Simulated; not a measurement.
# Rh6La8, PBE: a self-consistent calculation at fixed positions

Program: an electronic-structure code (development build), plane waves with its own PAW datasets. The cell is a slab in vacuum. It was generated, and needn't be a real material.

## Input

Lengths are in Å, energies in eV and positions fractional. Keys for the starting density, mixing and convergence are left out.

```yaml
crystal:
  lattice:
    - [12.782796, 0.0, 0.0]
    - [-0.063048, -7.818365, 0.0]
    - [0.0, 0.0, 11.484705]
  atoms:
    - { symbol: Rh, position: [0.865372, 0.121711, 0.242182] }
    - { symbol: Rh, position: [0.10375, 0.435663, 0.166733] }
    - { symbol: Rh, position: [0.489797, 0.933394, 0.164064] }
    - { symbol: Rh, position: [0.730263, 0.612536, 0.229828] }
    - { symbol: Rh, position: [0.178802, 0.943937, 0.300222] }
    - { symbol: Rh, position: [0.430485, 0.431913, 0.284631] }
    - { symbol: La, position: [0.053133, 0.066314, 0.053739] }
    - { symbol: La, position: [0.74847, 0.886042, 0.077412] }
    - { symbol: La, position: [0.304967, 0.266245, 0.128092] }
    - { symbol: La, position: [0.606603, 0.247812, 0.256442] }
    - { symbol: La, position: [0.011625, 0.754526, 0.247899] }
    - { symbol: La, position: [0.550508, 0.559207, 0.036908] }
    - { symbol: La, position: [0.8621, 0.399274, 0.099173] }
    - { symbol: La, position: [0.298129, 0.74519, 0.120622] }
kpoints:
  mp_grid: { grid: [2, 3, 1], shift: [0.5, 0.0, 0.0] }
magnetization:
  spin_polarized: false
scf:
  occupations: { method: fermi_dirac }
  lower_state_search: "off"
hamiltonian:
  pseudopotentials: { kind: paw }
  xc: pbe
basis:
  ecutwfc: 420
```

## Result

- Free energy: -88410.9292 eV per cell, -6315.0664 eV per atom (its zero depends on the PAW datasets)
- Energy extrapolated to zero smearing: -88410.6149 eV per cell
- Valence electrons: 190
- k-points at the start of the run: 3
- Spin: not polarised

Electrons near each atom are the smooth valence density's integral over a sphere (radii in Å: Rh 1.40, La 1.40). The spheres may overlap, only waves up to 11 Å⁻¹ are summed, and the values aren't ionic charges.

| Atom | Electrons |
|---|---|
| Rh 1 | 16.06 |
| Rh 2 | 16.05 |
| Rh 3 | 15.98 |
| Rh 4 | 16.10 |
| Rh 5 | 16.05 |
| Rh 6 | 16.12 |
| La 7 | 8.19 |
| La 8 | 8.22 |
| La 9 | 8.24 |
| La 10 | 8.24 |
| La 11 | 8.30 |
| La 12 | 8.17 |
| La 13 | 8.30 |
| La 14 | 8.19 |

Long-wave Fourier components of the smooth valence density, as its integral over the cell times exp(-iG·r), in electrons:

| h k l | d, Å | Re | Im |
|---|---|---|---|
| 1 0 0 | 12.782 | -0.11 | -0.20 |
| 0 0 1 | 11.485 | 61.4 | -144 |
| 1 0 1 | 8.543 | -0.91 | 3.87 |
| 1 0 -1 | 8.543 | 1.19 | 5.02 |
| 0 1 0 | 7.818 | -1.74 | -1.30 |
| 1 -1 0 | 6.694 | 14.2 | -0.02 |
| 1 1 0 | 6.646 | 12.3 | -10.8 |
| 0 1 1 | 6.463 | -6.08 | 3.33 |
| 0 1 -1 | 6.463 | -0.54 | 0.68 |
| 2 0 0 | 6.391 | 3.30 | -2.86 |
| 1 -1 1 | 5.783 | -4.85 | 13.0 |
| 1 -1 -1 | 5.783 | 5.04 | 24.2 |
| 1 1 1 | 5.752 | -15.8 | -21.7 |
| 1 1 -1 | 5.752 | -10.6 | -3.71 |

This state isn't known to be the ground state.
